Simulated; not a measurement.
# Hg3In2S8K2, r2SCAN: a self-consistent calculation at fixed positions

Program: an electronic-structure code (development build), plane waves with its own PAW datasets. The cell is a known structure type with other elements put in, then strained and with its atoms displaced. It was generated, and needn't be a real material.

## Input

Lengths are in Å, energies in eV and positions fractional. Keys for the starting density, mixing and convergence are left out.

```yaml
crystal:
  lattice:
    - [4.752841, 4.094295, 0.026609]
    - [4.828906, -4.181587, 0.039398]
    - [0.713923, 0.007627, -9.553079]
  atoms:
    - { symbol: Hg, position: [0.64214, 0.358951, 0.495544] }
    - { symbol: Hg, position: [0.151006, 0.860411, 0.507589] }
    - { symbol: Hg, position: [0.493798, 0.516388, 0.010365] }
    - { symbol: In, position: [0.098974, 0.439517, 0.269113] }
    - { symbol: In, position: [0.576809, 0.896905, 0.732771] }
    - { symbol: S, position: [0.218343, 0.273073, 0.457998] }
    - { symbol: S, position: [0.727214, 0.775669, 0.552394] }
    - { symbol: S, position: [0.254476, 0.276139, 0.071763] }
    - { symbol: S, position: [0.721334, 0.749021, 0.924956] }
    - { symbol: S, position: [0.775015, 0.404536, 0.266561] }
    - { symbol: S, position: [0.60371, 0.238661, 0.726575] }
    - { symbol: S, position: [0.162195, 0.765802, 0.254498] }
    - { symbol: S, position: [0.223338, 0.849749, 0.747211] }
    - { symbol: K, position: [0.628246, 0.932972, 0.230266] }
    - { symbol: K, position: [0.056402, 0.358337, 0.762786] }
kpoints:
  mp_grid: { grid: [3, 3, 2], shift: [0.0, 0.0, 0.5] }
magnetization:
  spin_polarized: false
scf:
  occupations: { method: cold, width: 0.035 }
  lower_state_search: "off"
hamiltonian:
  pseudopotentials: { kind: paw }
  xc: r2scan
total_charge: 2
basis:
  ecutwfc: 500
```

## Result

- Free energy: -63052.1798 eV per cell, -4203.4787 eV per atom (its zero depends on the PAW datasets)
- Energy extrapolated to zero smearing: -63052.1807 eV per cell
- Valence electrons: 150
- k-points at the start of the run: 9
- Spin: not polarised

Electrons near each atom are the smooth valence density's integral over a sphere (radii in Å: Hg 1.40, In 1.40, S 1.32, K 1.40). The spheres may overlap, only waves up to 11 Å⁻¹ are summed, and the values aren't ionic charges.

| Atom | Electrons |
|---|---|
| Hg 1 | 18.64 |
| Hg 2 | 18.53 |
| Hg 3 | 18.65 |
| In 4 | 12.40 |
| In 5 | 12.37 |
| S 6 | 5.32 |
| S 7 | 5.45 |
| S 8 | 5.33 |
| S 9 | 5.45 |
| S 10 | 5.57 |
| S 11 | 5.43 |
| S 12 | 5.34 |
| S 13 | 5.32 |
| K 14 | 7.81 |
| K 15 | 7.82 |

Long-wave Fourier components of the smooth valence density, as its integral over the cell times exp(-iG·r), in electrons:

| h k l | d, Å | Re | Im |
|---|---|---|---|
| 0 0 1 | 9.558 | -22.2 | -0.38 |
| 0 1 0 | 6.314 | -17.8 | 2.80 |
| 1 0 0 | 6.200 | -17.8 | -1.04 |
| 0 1 1 | 5.375 | -23.2 | 18.5 |
| 1 0 1 | 5.314 | -23.5 | -11.3 |
| 0 1 -1 | 5.168 | -10.0 | -13.4 |
| 1 0 -1 | 5.095 | -10.0 | 10.6 |
| 1 1 0 | 4.779 | 11.4 | -2.93 |
| 0 0 2 | 4.779 | 10.8 | -3.74 |
| 1 1 1 | 4.395 | -7.93 | -0.15 |
| 1 1 -1 | 4.163 | -21.1 | 0.55 |
| 1 -1 0 | 4.137 | -1.08 | -6.31 |
| 0 1 2 | 3.891 | -12.4 | -5.85 |
| 1 0 2 | 3.872 | -16.8 | 5.78 |

This state isn't known to be the ground state.
